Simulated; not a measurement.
# ErZn2PdPtF6, PBEsol: a self-consistent calculation at fixed positions

Program: an electronic-structure code (development build), plane waves with its own PAW datasets. The cell is a stack of two films. It was generated, and needn't be a real material.

## Input

Lengths are in Å, energies in eV and positions fractional. Keys for the starting density, mixing and convergence are left out.

```yaml
crystal:
  lattice:
    - [5.140478, -0.082634, -0.100917]
    - [-2.631208, 4.388353, 0.056679]
    - [-0.162079, 0.011909, 8.005703]
  atoms:
    - { symbol: Er, position: [0.527436, 0.954694, 0.179758], spin: 3.0 }
    - { symbol: Zn, position: [0.20679, 0.289073, 0.125787] }
    - { symbol: Zn, position: [0.85243, 0.599299, 0.178226] }
    - { symbol: Pd, position: [0.220088, 0.0123, 0.860661], spin: 1.0 }
    - { symbol: Pt, position: [0.896465, 0.403788, 0.574248] }
    - { symbol: F, position: [0.562998, 0.374502, 0.700188] }
    - { symbol: F, position: [0.956686, 0.103116, 0.702954] }
    - { symbol: F, position: [0.197111, 0.663332, 0.683547] }
    - { symbol: F, position: [0.165669, 0.315405, 0.412188] }
    - { symbol: F, position: [0.888963, 0.6665, 0.43653] }
    - { symbol: F, position: [0.549129, 0.065315, 0.41969] }
kpoints:
  mp_grid: { grid: [4, 4, 3], shift: [0.0, 0.0, 0.0] }
magnetization:
  spin_polarized: true
scf:
  occupations: { method: fermi_dirac }
hamiltonian:
  pseudopotentials: { kind: paw }
  xc: pbesol
basis:
  ecutwfc: 420
```

## Result

- Free energy: -42620.4105 eV per cell, -3874.5828 eV per atom (its zero depends on the PAW datasets)
- Energy extrapolated to zero smearing: -42620.3047 eV per cell
- Valence electrons: 124
- k-points at the start of the run: 26
- Spin: collinear
- Total spin moment of the cell: about 2.6 μB

Electrons near each atom are the smooth valence density's integral over a sphere (radii in Å: Er 1.40, Zn 1.40, Pd 1.40, Pt 1.40, F 0.96). The spheres may overlap, only waves up to 11 Å⁻¹ are summed, and the values aren't ionic charges. The spin moments are the program's own, from other spheres that don't overlap.

| Atom | Electrons | Spin moment, μB |
|---|---|---|
| Er 1 | 20.11 | 2.44 |
| Zn 2 | 11.15 | 0.00 |
| Zn 3 | 11.19 | 0.00 |
| Pd 4 | 17.16 | 0.03 |
| Pt 5 | 18.56 | 0.00 |
| F 6 | 6.67 | 0.00 |
| F 7 | 6.73 | 0.00 |
| F 8 | 7.00 | 0.00 |
| F 9 | 6.61 | 0.00 |
| F 10 | 6.88 | 0.00 |
| F 11 | 6.74 | 0.01 |

Long-wave Fourier components of the smooth valence density, as its integral over the cell times exp(-iG·r), in electrons:

| h k l | d, Å | Re | Im |
|---|---|---|---|
| 0 0 1 | 8.001 | -7.18 | -6.48 |
| 1 -1 0 | 4.481 | -18.6 | -13.2 |
| 1 0 0 | 4.364 | 9.16 | -5.88 |
| 0 1 0 | 4.346 | 6.94 | -13.6 |
| 0 0 2 | 4.000 | -15.0 | -23.6 |
| 1 -1 -1 | 3.970 | 3.64 | -10.1 |
| 1 0 -1 | 3.885 | -23.5 | -33.0 |
| 1 -1 1 | 3.851 | 26.1 | 1.62 |
| 0 1 1 | 3.822 | 28.4 | 3.40 |
| 0 1 -1 | 3.815 | 13.5 | 8.64 |
| 1 0 1 | 3.780 | -1.95 | -1.23 |
| 1 -1 -2 | 3.039 | -14.0 | -14.1 |
| 1 0 -2 | 2.998 | -3.53 | 1.71 |
| 0 1 2 | 2.946 | -13.1 | 10.8 |

This state isn't known to be the ground state. An open f shell has many self-consistent states, and a run often ends in a higher one.
